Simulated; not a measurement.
# DyAg2In, a composed functional: a self-consistent calculation at fixed positions

Program: an electronic-structure code (development build), plane waves with its own PAW datasets. The cell is a known structure type with other elements put in, at an estimated volume. It was generated, and needn't be a real material.

## Input

Lengths are in Å, energies in eV and positions fractional. Keys for the starting density, mixing and convergence are left out.

```yaml
crystal:
  lattice:
    - [0.0, 3.46563, 3.46563]
    - [3.46563, 0.0, 3.46563]
    - [3.46563, 3.46563, 0.0]
  atoms:
    - { symbol: Dy, position: [0.5, 0.5, 0.5], spin: 5.0 }
    - { symbol: Ag, position: [0.25, 0.25, 0.25] }
    - { symbol: Ag, position: [0.75, 0.75, 0.75] }
    - { symbol: In, position: [0.0, 0.0, 0.0] }
kpoints:
  mp_grid: { grid: [5, 5, 5], shift: [0, 0, 0] }
magnetization:
  spin_polarized: true
scf:
  occupations: { method: fermi_dirac, width: 0.0485 }
hamiltonian:
  pseudopotentials: { kind: paw }
  xc: { exchange: pbe, correlation: pbe, exx: { coeff: 0.337 } }
basis:
  ecutwfc: 420
```

## Result

- Free energy: -31396.4556 eV per cell, -7849.1139 eV per atom (its zero depends on the PAW datasets)
- Energy extrapolated to zero smearing: -31396.4551 eV per cell
- Valence electrons: 71
- k-points at the start of the run: 10
- Spin: collinear
- Total spin moment of the cell: about 5.2 μB

Electrons near each atom are the smooth valence density's integral over a sphere (radii in Å: Dy 1.40, Ag 1.40, In 1.40). The spheres may overlap, only waves up to 11 Å⁻¹ are summed, and the values aren't ionic charges. The spin moments are the program's own, from other spheres that don't overlap.

| Atom | Electrons | Spin moment, μB |
|---|---|---|
| Dy 1 | 17.67 | 5.10 |
| Ag 2 | 18.18 | 0.01 |
| Ag 3 | 18.18 | 0.01 |
| In 4 | 11.48 | -0.02 |

Long-wave Fourier components of the smooth valence density, as its integral over the cell times exp(-iG·r), in electrons:

| h k l | d, Å | Re | Im |
|---|---|---|---|
| 0 0 1 | 4.002 | -5.44 | 0.00 |
| 0 1 0 | 4.002 | -5.44 | 0.00 |
| 1 0 0 | 4.002 | -5.43 | 0.00 |
| 1 1 1 | 4.002 | -5.44 | 0.00 |
| 0 1 1 | 3.466 | -5.65 | 0.00 |
| 1 0 1 | 3.466 | -5.65 | 0.00 |
| 1 1 0 | 3.466 | -5.65 | 0.00 |
| 0 1 -1 | 2.451 | 37.9 | 0.00 |
| 1 0 -1 | 2.451 | 37.9 | 0.00 |
| 1 1 2 | 2.451 | 37.9 | 0.00 |
| 1 2 1 | 2.451 | 37.9 | 0.00 |
| 1 -1 0 | 2.451 | 37.9 | 0.00 |
| 2 1 1 | 2.451 | 37.9 | 0.00 |
| 0 1 2 | 2.090 | -3.95 | 0.00 |

This state isn't known to be the ground state. An open f shell has many self-consistent states, and a run often ends in a higher one.
